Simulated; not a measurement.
# F6MnSn, PBE +U: a self-consistent calculation at fixed positions

Program: an electronic-structure code (development build), plane waves with its own PAW datasets. The cell is a known structure type with other elements put in, then strained and with its atoms displaced. It was generated, and needn't be a real material.

## Input

Lengths are in Å, energies in eV and positions fractional. Keys for the starting density, mixing and convergence are left out.

```yaml
crystal:
  lattice:
    - [5.080678, -0.030001, -0.083487]
    - [-2.56632, 4.432806, 0.010512]
    - [-0.057667, -2.977592, 4.585039]
  atoms:
    - { symbol: F, position: [0.346403, 0.165503, 0.235736] }
    - { symbol: F, position: [0.979987, 0.382796, 0.258764] }
    - { symbol: F, position: [0.824521, 0.816932, 0.261508] }
    - { symbol: F, position: [0.597829, 0.779313, 0.742736] }
    - { symbol: F, position: [0.966975, 0.544458, 0.777641] }
    - { symbol: F, position: [0.177106, 0.142978, 0.706422] }
    - { symbol: Mn, position: [0.510862, 0.068768, 0.543599] }
    - { symbol: Sn, position: [0.94136, 0.984965, 0.969339] }
kpoints:
  mp_grid: { grid: [4, 5, 4], shift: [0.0, 0.0, 0.5] }
magnetization:
  spin_polarized: true
scf:
  occupations: { method: methfessel_paxton, width: 0.0202 }
hamiltonian:
  pseudopotentials: { kind: paw }
  xc: pbe
  hubbard:
    projectors: all-electron-ortho-atomic
    sites: [{ species: Mn, l: d, u_eff: 6.65 }]
total_charge: -2
basis:
  ecutwfc: 420
```

## Result

- Free energy: -14751.7237 eV per cell, -1843.9655 eV per atom (its zero depends on the PAW datasets)
- Energy extrapolated to zero smearing: -14751.7237 eV per cell
- Valence electrons: 73
- k-points at the start of the run: 40
- Spin: collinear
- Total spin moment of the cell: about 4.1 μB

Electrons near each atom are the smooth valence density's integral over a sphere (radii in Å: F 0.96, Mn 1.40, Sn 1.40). The spheres may overlap, only waves up to 11 Å⁻¹ are summed, and the values aren't ionic charges. The spin moments are the program's own, from other spheres that don't overlap.

| Atom | Electrons | Spin moment, μB |
|---|---|---|
| F 1 | 6.81 | 0.01 |
| F 2 | 6.86 | 0.01 |
| F 3 | 6.76 | 0.01 |
| F 4 | 7.08 | 0.01 |
| F 5 | 6.79 | 0.02 |
| F 6 | 6.79 | 0.01 |
| Mn 7 | 14.42 | 3.23 |
| Sn 8 | 14.47 | 0.00 |

Eigenvalues of the Hubbard occupation matrices (spin up; spin down):

- Mn 7 3d: 0.98 0.99 0.99 0.99 0.99; 0.01 0.01 0.03 0.03 0.97

Long-wave Fourier components of the smooth valence density, as its integral over the cell times exp(-iG·r), in electrons:

| h k l | d, Å | Re | Im |
|---|---|---|---|
| 0 0 1 | 4.562 | -2.93 | 5.00 |
| 1 -1 0 | 4.238 | 5.21 | -2.71 |
| 0 1 -1 | 4.222 | 3.01 | 3.74 |
| 1 0 0 | 4.129 | 6.31 | 4.90 |
| 1 0 -1 | 3.750 | 18.7 | 6.44 |
| 0 1 0 | 3.687 | 20.0 | -4.92 |
| 1 -1 1 | 3.680 | 13.7 | 3.40 |
| 1 -1 -1 | 2.736 | 16.4 | 6.18 |
| 0 1 -2 | 2.724 | 20.3 | 3.25 |
| 1 0 1 | 2.651 | 16.6 | -0.41 |
| 1 -2 1 | 2.561 | -0.71 | 11.9 |
| 2 -1 0 | 2.539 | 1.08 | 4.00 |
| 1 1 -1 | 2.534 | 8.10 | 0.27 |
| 1 0 -2 | 2.359 | -4.21 | -7.34 |

This state isn't known to be the ground state.
